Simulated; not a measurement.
# Fe2O4Ag2, r2SCAN with spin-orbit coupling: a self-consistent calculation at fixed positions

Program: an electronic-structure code (development build), plane waves with its own PAW datasets. The cell matches entry 2105341 of the Crystallography Open Database, at 1.031 times its volume per atom.

## Input

Lengths are in Å, energies in eV and positions fractional. Keys for the starting density, mixing and convergence are left out.

```yaml
crystal:
  lattice:
    - [1.534824, 2.658391, 0.0]
    - [-1.534824, 2.658391, 0.0]
    - [0.0, 0.0, 12.519999]
  atoms:
    - { symbol: Fe, position: [0.0, 0.0, 0.0], spin: 4, spin_axis: [0.0, 0.0, 1.0] }
    - { symbol: Fe, position: [0.0, 0.0, 0.5], spin: -4, spin_axis: [0.0, 0.0, 1.0] }
    - { symbol: O, position: [0.3333, 0.3334, 0.0833] }
    - { symbol: O, position: [0.6666, 0.6667, 0.5833] }
    - { symbol: O, position: [0.3333, 0.3334, 0.4167] }
    - { symbol: O, position: [0.6667, 0.6667, 0.9167] }
    - { symbol: Ag, position: [0.3333, 0.3334, 0.25] }
    - { symbol: Ag, position: [0.6666, 0.6667, 0.75] }
kpoints:
  mp_grid: { grid: [7, 7, 2], shift: [0.0, 0.0, 0.0] }
magnetization:
  noncollinear: true
  spin_orbit: true
scf:
  occupations: { method: fermi_dirac, width: 0.0691 }
hamiltonian:
  pseudopotentials: { kind: paw_fr }
  xc: r2scan
basis:
  ecutwfc: 500
```

## Result

- Free energy: -26434.4486 eV per cell, -3304.3061 eV per atom (its zero depends on the PAW datasets)
- Energy extrapolated to zero smearing: -26434.4485 eV per cell
- Valence electrons: 94
- k-points at the start of the run: 98
- Spin: spinor wavefunctions
- Total spin moment of the cell: about (0.0, 0.0, 0.0) μB

Electrons near each atom are the smooth valence density's integral over a sphere (radii in Å: Fe 1.40, O 0.95, Ag 1.40). The spheres may overlap, only waves up to 11 Å⁻¹ are summed, and the values aren't ionic charges. The spin moments are the program's own, under a smooth weight round each atom that overlaps its neighbours', so an atom can show some of a neighbour's spin and they needn't add up to the total.

| Atom | Electrons | Spin moment (x, y, z), μB |
|---|---|---|
| Fe 1 | 15.56 | 0.00, 0.00, 4.03 |
| Fe 2 | 15.56 | 0.00, 0.00, -4.03 |
| O 3 | 5.72 | 0.00, 0.00, 0.65 |
| O 4 | 5.72 | 0.00, 0.00, -0.65 |
| O 5 | 5.72 | 0.00, 0.00, -0.65 |
| O 6 | 5.72 | 0.00, 0.00, 0.65 |
| Ag 7 | 18.10 | 0.00, 0.00, 0.00 |
| Ag 8 | 18.10 | 0.00, 0.00, 0.00 |

Long-wave Fourier components of the smooth valence density, as its integral over the cell times exp(-iG·r), in electrons:

| h k l | d, Å | Re | Im |
|---|---|---|---|
| 0 0 2 | 6.260 | 6.00 | 0.00 |
| 0 0 4 | 3.130 | 39.7 | 0.00 |
| 0 1 0 | 2.658 | 1.08 | 0.01 |
| 1 0 0 | 2.658 | 1.08 | 0.00 |
| 1 1 0 | 2.658 | 1.08 | 0.00 |
| 0 1 1 | 2.600 | -26.4 | 0.01 |
| 0 1 -1 | 2.600 | 26.4 | -0.01 |
| 1 0 1 | 2.600 | -26.4 | -0.01 |
| 1 0 -1 | 2.600 | 26.4 | 0.01 |
| 1 1 1 | 2.600 | 26.4 | 0.00 |
| 1 1 -1 | 2.600 | -26.4 | 0.00 |
| 0 1 2 | 2.447 | 26.5 | 0.00 |
| 0 1 -2 | 2.447 | 26.5 | 0.00 |
| 1 0 2 | 2.447 | 26.5 | 0.00 |

This state isn't known to be the ground state.
